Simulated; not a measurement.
# PtIn, a composed functional: a self-consistent calculation at fixed positions

Program: an electronic-structure code (development build), plane waves with its own PAW datasets. The system is an isolated atom, molecule or cluster in a periodic box.

## Input

Lengths are in Å, energies in eV and positions fractional. Keys for the starting density, mixing and convergence are left out.

```yaml
crystal:
  lattice:
    - [12.440524, 0.0, 0.0]
    - [0.0, 10.568892, 0.0]
    - [0.0, 0.0, 10.477801]
  atoms:
    - { symbol: Pt, position: [0.346147805, 0.571962186, 0.568283323], spin: 2.0 }
    - { symbol: In, position: [0.653852195, 0.428037814, 0.431716677], spin: -1.0 }
kpoints:
  mp_grid: { grid: [1, 1, 1], shift: [0.0, 0.0, 0.0] }
magnetization:
  spin_polarized: true
scf:
  occupations: { method: gaussian, width: 0.025 }
hamiltonian:
  pseudopotentials: { kind: paw }
  xc:
    exchange: { pbe: { weight: 1.0, kappa: 0.955, mu: 0.1947 } }
    correlation: pbe
basis:
  ecutwfc: 420
```

## Result

- Free energy: -18060.1771 eV per cell, -9030.0885 eV per atom (its zero depends on the PAW datasets)
- Energy extrapolated to zero smearing: -18060.1771 eV per cell
- Valence electrons: 31
- k-points at the start of the run: 1
- Spin: collinear
- Total spin moment of the cell: about 1.0 μB

Electrons near each atom are the smooth valence density's integral over a sphere (radii in Å: Pt 1.40, In 1.40). The spheres may overlap, only waves up to 11 Å⁻¹ are summed, and the values aren't ionic charges. The spin moments are the program's own, from other spheres that don't overlap.

| Atom | Electrons | Spin moment, μB |
|---|---|---|
| Pt 1 | 16.49 | 1.17 |
| In 2 | 11.16 | -0.13 |

Long-wave Fourier components of the smooth valence density, as its integral over the cell times exp(-iG·r), in electrons:

| h k l | d, Å | Re | Im |
|---|---|---|---|
| 1 0 0 | 12.441 | -17.0 | -4.71 |
| 0 1 0 | 10.569 | -26.5 | 2.44 |
| 0 0 1 | 10.478 | -26.8 | 2.32 |
| 1 1 0 | 8.055 | 24.8 | 2.62 |
| 1 -1 0 | 8.055 | 4.40 | 5.42 |
| 1 0 1 | 8.014 | 24.4 | 2.73 |
| 1 0 -1 | 8.014 | 5.04 | 5.39 |
| 0 1 1 | 7.441 | 17.9 | -4.05 |
| 0 1 -1 | 7.441 | 28.1 | -0.12 |
| 1 1 1 | 6.386 | -27.0 | -0.42 |
| 1 1 -1 | 6.386 | -16.0 | -4.15 |
| 1 -1 1 | 6.386 | -15.0 | -4.29 |
| 1 -1 -1 | 6.386 | 7.27 | -5.04 |
| 2 0 0 | 6.220 | -9.39 | 4.87 |

This state isn't known to be the ground state.
